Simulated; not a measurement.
# Mn2Cl4, r2SCAN +U: a self-consistent calculation at fixed positions

Program: an electronic-structure code (development build), plane waves with its own PAW datasets. The cell is strained, with displaced atoms. It was generated, and needn't be a real material.

## Input

Lengths are in Å, energies in eV and positions fractional. Keys for the starting density, mixing and convergence are left out.

```yaml
crystal:
  lattice:
    - [5.635723, 3.255038, 0.042461]
    - [-1.866921, 3.234854, 0.006152]
    - [0.022854, -2.132148, 5.955911]
  atoms:
    - { symbol: Mn, position: [0.964542, 0.012973, 0.009281], spin: -4.5 }
    - { symbol: Mn, position: [0.504253, 0.487277, 0.02734], spin: 4.5 }
    - { symbol: Cl, position: [0.141989, 0.385641, 0.757699] }
    - { symbol: Cl, position: [0.629399, 0.812404, 0.760066] }
    - { symbol: Cl, position: [0.355072, 0.137446, 0.264964] }
    - { symbol: Cl, position: [0.869689, 0.67342, 0.248447] }
kpoints:
  mp_grid: { grid: [3, 5, 3], shift: [0.5, 0.5, 0.5] }
magnetization:
  spin_polarized: true
scf:
  occupations: { method: fermi_dirac, width: 0.01 }
hamiltonian:
  pseudopotentials: { kind: paw }
  xc: r2scan
  hubbard:
    projectors: all-electron-ortho-atomic
    sites: [{ species: Mn, l: d, u_eff: 1.92 }]
    double_counting: amf
basis:
  ecutwfc: 500
```

## Result

- Free energy: -12151.2590 eV per cell, -2025.2098 eV per atom (its zero depends on the PAW datasets)
- Energy extrapolated to zero smearing: -12151.2590 eV per cell
- Valence electrons: 58
- k-points at the start of the run: 23
- Spin: collinear
- Total spin moment of the cell: about 0.0 μB

Electrons near each atom are the smooth valence density's integral over a sphere (radii in Å: Mn 1.40, Cl 1.28). The spheres may overlap, only waves up to 11 Å⁻¹ are summed, and the values aren't ionic charges. The spin moments are the program's own, from other spheres that don't overlap.

| Atom | Electrons | Spin moment, μB |
|---|---|---|
| Mn 1 | 13.78 | -4.37 |
| Mn 2 | 13.70 | 4.48 |
| Cl 3 | 6.20 | -0.02 |
| Cl 4 | 6.24 | 0.01 |
| Cl 5 | 6.21 | 0.04 |
| Cl 6 | 6.28 | -0.04 |

Long-wave Fourier components of the smooth valence density, as the integral over the cell of the density times exp(-iG·r), in electrons:

| h k l | d, Å | Re | Im |
|---|---|---|---|
| 1 0 0 | 6.418 | -0.26 | 2.58 |
| 0 0 1 | 5.966 | 26.3 | -2.96 |
| 1 0 -1 | 4.785 | -0.05 | 2.80 |
| 1 0 1 | 4.046 | 0.31 | 4.13 |
| 0 1 0 | 3.568 | -0.79 | -0.10 |
| 0 1 -1 | 3.561 | 0.60 | -0.14 |
| 2 0 0 | 3.209 | 17.9 | 3.99 |
| 1 -1 0 | 3.185 | 24.4 | 2.01 |
| 1 1 -1 | 3.183 | 19.0 | 4.29 |
| 1 1 0 | 3.055 | 6.62 | 2.17 |
| 1 -1 1 | 3.049 | 6.38 | 0.04 |
| 2 0 -1 | 3.045 | 5.23 | 5.42 |
| 0 0 2 | 2.983 | 6.10 | -3.32 |
| 1 0 -2 | 2.895 | -0.63 | 1.13 |

This state isn't known to be the ground state.
